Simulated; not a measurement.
# Be, a composed functional: a self-consistent calculation at fixed positions

Program: an electronic-structure code (development build), plane waves with its own PAW datasets. The cell is a known structure type with other elements put in, then strained and with its atoms displaced. It was generated, and needn't be a real material.

## Input

Lengths are in Å, energies in eV and positions fractional. Keys for the starting density, mixing and convergence are left out.

```yaml
crystal:
  lattice:
    - [-1.337559, 1.343162, 1.104912]
    - [1.345008, -1.352987, 1.125852]
    - [1.318639, 1.334067, -1.116822]
  atoms:
    - { symbol: Be, position: [0.033954, 0.971948, 0.032872] }
kpoints:
  mp_grid: { grid: [10, 10, 9], shift: [0.0, 0.5, 0.5] }
magnetization:
  spin_polarized: false
scf:
  occupations: { method: gaussian, width: 0.0227 }
  lower_state_search: "off"
hamiltonian:
  pseudopotentials: { kind: paw }
  xc: { exchange: { rpbe: 0.76, b88: 0.24 }, correlation: lyp }
basis:
  ecutwfc: 420
```

## Result

- Free energy: -93.1176 eV per cell, -93.1176 eV per atom (its zero depends on the PAW datasets)
- Energy extrapolated to zero smearing: -93.1175 eV per cell
- Valence electrons: 2
- k-points at the start of the run: 450
- Spin: not polarised

Electrons near each atom are the smooth valence density's integral over a sphere (radii in Å: Be 1.31). The spheres may overlap, only waves up to 11 Å⁻¹ are summed, and the values aren't ionic charges.

| Atom | Electrons |
|---|---|
| Be 1 | 2.38 |

Long-wave Fourier components of the smooth valence density, as its integral over the cell times exp(-iG·r), in electrons:

| h k l | d, Å | Re | Im |
|---|---|---|---|
| 1 -1 0 | 1.902 | 0.04 | -0.02 |
| 0 1 -1 | 1.721 | -0.05 | -0.02 |
| 0 1 0 | 1.716 | -0.06 | -0.01 |
| 1 0 0 | 1.706 | -0.06 | 0.01 |
| 1 0 -1 | 1.705 | -0.06 | 0.00 |
| 1 -1 1 | 1.339 | -0.03 | 0.02 |
| 1 -1 -1 | 1.332 | -0.04 | 0.01 |
| 1 1 -1 | 1.115 | -0.03 | -0.01 |
| 1 -2 1 | 1.063 | -0.02 | 0.02 |
| 1 -2 0 | 1.061 | -0.02 | 0.01 |
| 2 -1 0 | 1.054 | -0.02 | 0.01 |
| 2 -1 -1 | 1.052 | -0.02 | 0.01 |
| 0 1 -2 | 1.052 | -0.02 | -0.01 |
| 0 1 1 | 1.048 | -0.02 | 0.00 |

This state isn't known to be the ground state.
